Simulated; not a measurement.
# B2Os3Er, a composed functional: a self-consistent calculation at fixed positions

Program: an electronic-structure code (development build), plane waves with its own PAW datasets. The cell is a known structure type with other elements put in, then strained and with its atoms displaced. It was generated, and needn't be a real material.

## Input

Lengths are in Å, energies in eV and positions fractional. Keys for the starting density, mixing and convergence are left out.

```yaml
crystal:
  lattice:
    - [5.499635, 0.095837, -0.034679]
    - [2.666728, -4.650038, -0.077118]
    - [0.085906, -0.03837, -3.109863]
  atoms:
    - { symbol: B, position: [0.296695, 0.316003, 0.998086] }
    - { symbol: B, position: [0.637421, 0.691554, 0.026484] }
    - { symbol: Os, position: [0.454597, 0.547013, 0.554281] }
    - { symbol: Os, position: [0.946285, 0.541016, 0.427504] }
    - { symbol: Os, position: [0.484017, 0.066793, 0.432341] }
    - { symbol: Er, position: [0.041496, 0.94212, 0.991102] }
kpoints:
  mp_grid: { grid: [4, 4, 6], shift: [0.0, 0.0, 0.0] }
magnetization:
  spin_polarized: false
scf:
  occupations: { method: cold, width: 0.0788 }
  lower_state_search: "off"
hamiltonian:
  pseudopotentials: { kind: paw }
  xc: { exchange: slater, correlation: lda }
basis:
  ecutwfc: 420
```

## Result

- Free energy: -45516.0769 eV per cell, -7586.0128 eV per atom (its zero depends on the PAW datasets)
- Energy extrapolated to zero smearing: -45516.0870 eV per cell
- Valence electrons: 76
- k-points at the start of the run: 52
- Spin: not polarised

Electrons near each atom are the smooth valence density's integral over a sphere (radii in Å: B 1.15, Os 1.40, Er 1.40). The spheres may overlap, only waves up to 11 Å⁻¹ are summed, and the values aren't ionic charges.

| Atom | Electrons |
|---|---|
| B 1 | 3.66 |
| B 2 | 3.39 |
| Os 3 | 15.24 |
| Os 4 | 15.26 |
| Os 5 | 15.46 |
| Er 6 | 20.32 |

Long-wave Fourier components of the smooth valence density, as its integral over the cell times exp(-iG·r), in electrons:

| h k l | d, Å | Re | Im |
|---|---|---|---|
| 1 0 0 | 4.818 | 2.81 | -5.83 |
| 0 1 0 | 4.695 | 2.64 | 8.26 |
| 1 1 0 | 4.669 | 3.53 | 4.17 |
| 0 0 1 | 3.108 | -8.09 | -4.40 |
| 1 -1 0 | 2.762 | 6.24 | -12.0 |
| 2 1 0 | 2.747 | 8.16 | -8.64 |
| 1 2 0 | 2.678 | 8.35 | 12.9 |
| 1 1 1 | 2.639 | 18.7 | 9.61 |
| 1 0 1 | 2.633 | 21.2 | -4.90 |
| 0 1 1 | 2.623 | 17.5 | 2.29 |
| 1 0 -1 | 2.592 | 17.1 | -1.47 |
| 0 1 -1 | 2.562 | 19.6 | 4.91 |
| 1 1 -1 | 2.539 | 17.0 | -10.0 |
| 2 0 0 | 2.409 | 27.7 | 3.08 |

This state isn't known to be the ground state.
